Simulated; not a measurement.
# Zn2Fe4O8, PBE +U: a self-consistent calculation at fixed positions

Program: an electronic-structure code (development build), plane waves with its own PAW datasets. The cell is strained, with displaced atoms. It was generated, and needn't be a real material.

## Input

Lengths are in Å, energies in eV and positions fractional. Keys for the starting density, mixing and convergence are left out.

```yaml
crystal:
  lattice:
    - [-0.001275, 4.303366, 4.308274]
    - [4.293427, 0.002259, 4.304739]
    - [4.301582, 4.307986, -0.005895]
  atoms:
    - { symbol: Zn, position: [0.130651, 0.125445, 0.123042] }
    - { symbol: Zn, position: [0.871412, 0.881575, 0.871757] }
    - { symbol: Fe, position: [0.500582, 0.49735, 0.504247] }
    - { symbol: Fe, position: [0.994892, 0.500757, 0.508324] }
    - { symbol: Fe, position: [0.500315, 0.507001, 0.990709] }
    - { symbol: Fe, position: [0.497912, 0.989815, 0.503166] }
    - { symbol: O, position: [0.269263, 0.254122, 0.266137] }
    - { symbol: O, position: [0.292047, 0.735374, 0.739025] }
    - { symbol: O, position: [0.273957, 0.265983, 0.704346] }
    - { symbol: O, position: [0.742179, 0.281066, 0.736298] }
    - { symbol: O, position: [0.716271, 0.268335, 0.260301] }
    - { symbol: O, position: [0.733596, 0.746385, 0.745018] }
    - { symbol: O, position: [0.261587, 0.721738, 0.256027] }
    - { symbol: O, position: [0.740966, 0.735016, 0.288169] }
kpoints:
  mp_grid: { grid: [4, 4, 4], shift: [0.0, 0.0, 0.5] }
magnetization:
  spin_polarized: true
scf:
  occupations: { method: fermi_dirac }
hamiltonian:
  pseudopotentials: { kind: paw }
  xc: pbe
  hubbard:
    projectors: all-electron-ortho-atomic
    sites: [{ species: Fe, l: d, u_eff: 5.18 }]
basis:
  ecutwfc: 420
```

## Result

- Free energy: -29089.4526 eV per cell, -2077.8180 eV per atom (its zero depends on the PAW datasets)
- Energy extrapolated to zero smearing: -29089.4526 eV per cell
- Valence electrons: 136
- k-points at the start of the run: 32
- Spin: collinear
- Total spin moment of the cell: about 0.0 μB

Electrons near each atom are the smooth valence density's integral over a sphere (radii in Å: Zn 1.40, Fe 1.40, O 0.95). The spheres may overlap, only waves up to 11 Å⁻¹ are summed, and the values aren't ionic charges. The spin moments are the program's own, from other spheres that don't overlap.

| Atom | Electrons | Spin moment, μB |
|---|---|---|
| Zn 1 | 11.46 | 0.00 |
| Zn 2 | 11.50 | 0.00 |
| Fe 3 | 15.68 | 3.93 |
| Fe 4 | 15.51 | -3.97 |
| Fe 5 | 15.60 | 3.93 |
| Fe 6 | 15.67 | -3.93 |
| O 7 | 5.70 | -0.10 |
| O 8 | 5.74 | 0.08 |
| O 9 | 5.72 | -0.07 |
| O 10 | 5.73 | 0.08 |
| O 11 | 5.68 | 0.11 |
| O 12 | 5.72 | -0.08 |
| O 13 | 5.69 | 0.09 |
| O 14 | 5.71 | -0.11 |

Long-wave Fourier components of the smooth valence density, as the integral over the cell of the density times exp(-iG·r), in electrons:

| h k l | d, Å | Re | Im |
|---|---|---|---|
| 0 0 1 | 4.977 | -17.8 | 2.24 |
| 1 0 0 | 4.970 | -18.8 | 0.39 |
| 1 1 1 | 4.968 | 16.9 | 0.79 |
| 0 1 0 | 4.965 | -17.0 | 0.99 |
| 1 1 0 | 4.309 | -0.01 | -1.77 |
| 1 0 1 | 4.304 | -0.65 | -1.14 |
| 0 1 1 | 4.298 | 0.25 | -0.78 |
| 1 0 -1 | 3.047 | 18.0 | 0.74 |
| 0 1 -1 | 3.046 | 17.8 | 1.28 |
| 2 1 1 | 3.045 | -17.7 | -0.97 |
| 1 1 2 | 3.044 | -17.7 | 0.03 |
| 1 2 1 | 3.040 | -17.4 | 2.90 |
| 1 -1 0 | 3.039 | 17.6 | 0.35 |
| 1 1 -1 | 2.600 | 31.1 | -0.32 |

This state isn't known to be the ground state.
